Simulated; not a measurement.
# ZnBeH3, a composed functional: a self-consistent calculation at fixed positions

Program: an electronic-structure code (development build), plane waves with its own PAW datasets. The cell is a known structure type with other elements put in, then strained and with its atoms displaced. It was generated, and needn't be a real material.

## Input

Lengths are in Å, energies in eV and positions fractional. Keys for the starting density, mixing and convergence are left out.

```yaml
crystal:
  lattice:
    - [3.171918, -0.002538, -0.00128]
    - [-0.002538, 3.181752, 0.006962]
    - [-0.00128, 0.006962, 3.172347]
  atoms:
    - { symbol: Zn, position: [0.516468, 0.504838, 0.51047] }
    - { symbol: Be, position: [0.003174, 0.003878, 0.975451] }
    - { symbol: H, position: [0.011165, 0.987495, 0.494529] }
    - { symbol: H, position: [0.529444, 0.983712, 0.013999] }
    - { symbol: H, position: [0.007623, 0.48903, 0.009391] }
kpoints:
  mp_grid: { grid: [6, 6, 6], shift: [0.5, 0.0, 0.0] }
magnetization:
  spin_polarized: false
scf:
  occupations: { method: gaussian, width: 0.2584 }
  lower_state_search: "off"
hamiltonian:
  pseudopotentials: { kind: paw }
  xc: { exchange: slater, correlation: pbe }
basis:
  ecutwfc: 420
```

## Result

- Free energy: -3341.7154 eV per cell, -668.3431 eV per atom (its zero depends on the PAW datasets)
- Energy extrapolated to zero smearing: -3341.7035 eV per cell
- Valence electrons: 17
- k-points at the start of the run: 108
- Spin: not polarised

Electrons near each atom are the smooth valence density's integral over a sphere (radii in Å: Zn 1.40, Be 1.31, H 0.66). The spheres may overlap, only waves up to 11 Å⁻¹ are summed, and the values aren't ionic charges.

| Atom | Electrons |
|---|---|
| Zn 1 | 11.31 |
| Be 2 | 2.46 |
| H 3 | 0.65 |
| H 4 | 0.65 |
| H 5 | 0.65 |

Long-wave Fourier components of the smooth valence density, as its integral over the cell times exp(-iG·r), in electrons:

| h k l | d, Å | Re | Im |
|---|---|---|---|
| 0 1 0 | 3.182 | -7.37 | 0.31 |
| 0 0 1 | 3.172 | -7.36 | 0.56 |
| 1 0 0 | 3.172 | -7.30 | 0.95 |
| 0 1 1 | 2.251 | 6.61 | -0.70 |
| 1 -1 0 | 2.248 | 6.63 | -0.35 |
| 1 1 0 | 2.245 | 6.56 | -0.89 |
| 1 0 -1 | 2.244 | 6.61 | -0.18 |
| 1 0 1 | 2.242 | 6.53 | -1.01 |
| 0 1 -1 | 2.242 | 6.61 | 0.20 |
| 1 -1 -1 | 1.837 | -7.00 | 0.22 |
| 1 1 1 | 1.835 | -6.88 | 1.25 |
| 1 -1 1 | 1.831 | -6.89 | 1.09 |
| 1 1 -1 | 1.830 | -6.97 | 0.38 |
| 0 2 0 | 1.591 | 5.88 | -0.17 |

This state isn't known to be the ground state.
